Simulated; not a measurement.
# O2Sb4Ba4Mn4, PBE +U: a self-consistent calculation at fixed positions

Program: an electronic-structure code (development build), plane waves with its own PAW datasets. The cell is strained, with displaced atoms. It was generated, and needn't be a real material.

## Input

Lengths are in Å, energies in eV and positions fractional. Keys for the starting density, mixing and convergence are left out.

```yaml
crystal:
  lattice:
    - [4.683717, 0.018887, 0.006824]
    - [-2.325502, 4.015277, -0.001368]
    - [0.029033, 0.010039, 19.783173]
  atoms:
    - { symbol: O, position: [0.321728, 0.653667, 0.75528] }
    - { symbol: O, position: [0.665606, 0.317791, 0.25207] }
    - { symbol: Sb, position: [0.332887, 0.67547, 0.386532] }
    - { symbol: Sb, position: [0.680671, 0.33504, 0.887608] }
    - { symbol: Sb, position: [0.319872, 0.657743, 0.112754] }
    - { symbol: Sb, position: [0.637473, 0.3157, 0.60924] }
    - { symbol: Ba, position: [0.003021, 0.002535, 0.250953] }
    - { symbol: Ba, position: [0.988901, 0.994384, 0.751174] }
    - { symbol: Ba, position: [0.978021, 0.993296, 0.999408] }
    - { symbol: Ba, position: [0.005865, 0.032037, 0.499767] }
    - { symbol: Mn, position: [0.345874, 0.702571, 0.648642] }
    - { symbol: Mn, position: [0.689678, 0.361235, 0.148735] }
    - { symbol: Mn, position: [0.32969, 0.671855, 0.848773] }
    - { symbol: Mn, position: [0.663142, 0.306816, 0.349298] }
kpoints:
  mp_grid: { grid: [5, 5, 1], shift: [0.0, 0.5, 0.0] }
magnetization:
  spin_polarized: true
scf:
  occupations: { method: fermi_dirac, width: 0.128 }
hamiltonian:
  pseudopotentials: { kind: paw }
  xc: pbe
  hubbard:
    projectors: all-electron-ortho-atomic
    sites: [{ species: Mn, l: d, u_eff: 5.51 }]
total_charge: -1
basis:
  ecutwfc: 420
```

## Result

- Free energy: -66459.2580 eV per cell, -4747.0899 eV per atom (its zero depends on the PAW datasets)
- Energy extrapolated to zero smearing: -66459.1838 eV per cell
- Valence electrons: 173
- k-points at the start of the run: 13
- Spin: collinear
- Total spin moment of the cell: about 0.1 μB

Electrons near each atom are the smooth valence density's integral over a sphere (radii in Å: O 0.95, Sb 1.40, Ba 1.40, Mn 1.40). The spheres may overlap, only waves up to 11 Å⁻¹ are summed, and the values aren't ionic charges. The spin moments are the program's own, from other spheres that don't overlap.

| Atom | Electrons | Spin moment, μB |
|---|---|---|
| O 1 | 5.73 | 0.02 |
| O 2 | 5.72 | -0.01 |
| Sb 3 | 13.32 | 0.02 |
| Sb 4 | 13.31 | -0.03 |
| Sb 5 | 13.32 | -0.03 |
| Sb 6 | 13.32 | 0.03 |
| Ba 7 | 7.45 | 0.00 |
| Ba 8 | 7.44 | 0.00 |
| Ba 9 | 7.41 | -0.03 |
| Ba 10 | 7.41 | 0.04 |
| Mn 11 | 14.03 | -4.03 |
| Mn 12 | 14.08 | 3.96 |
| Mn 13 | 14.38 | 3.67 |
| Mn 14 | 14.25 | -3.78 |

Long-wave Fourier components of the smooth valence density, as its integral over the cell times exp(-iG·r), in electrons:

| h k l | d, Å | Re | Im |
|---|---|---|---|
| 0 0 1 | 19.783 | -0.05 | -0.29 |
| 0 0 2 | 9.892 | -20.1 | 0.76 |
| 0 0 3 | 6.594 | -0.98 | 0.56 |
| 0 0 4 | 4.946 | -50.8 | -3.53 |
| 1 0 0 | 4.062 | -29.0 | 0.41 |
| 1 -1 0 | 4.034 | -34.4 | 0.86 |
| 0 1 0 | 4.025 | -26.2 | -0.11 |
| 1 0 1 | 3.982 | 21.7 | -0.20 |
| 1 0 -1 | 3.977 | -13.4 | 3.91 |
| 0 0 5 | 3.957 | 1.05 | 1.45 |
| 1 -1 1 | 3.954 | -15.4 | 0.61 |
| 1 -1 -1 | 3.951 | 16.9 | -0.11 |
| 0 1 1 | 3.945 | -23.1 | 4.10 |
| 0 1 -1 | 3.943 | 13.3 | -0.03 |

This state isn't known to be the ground state.
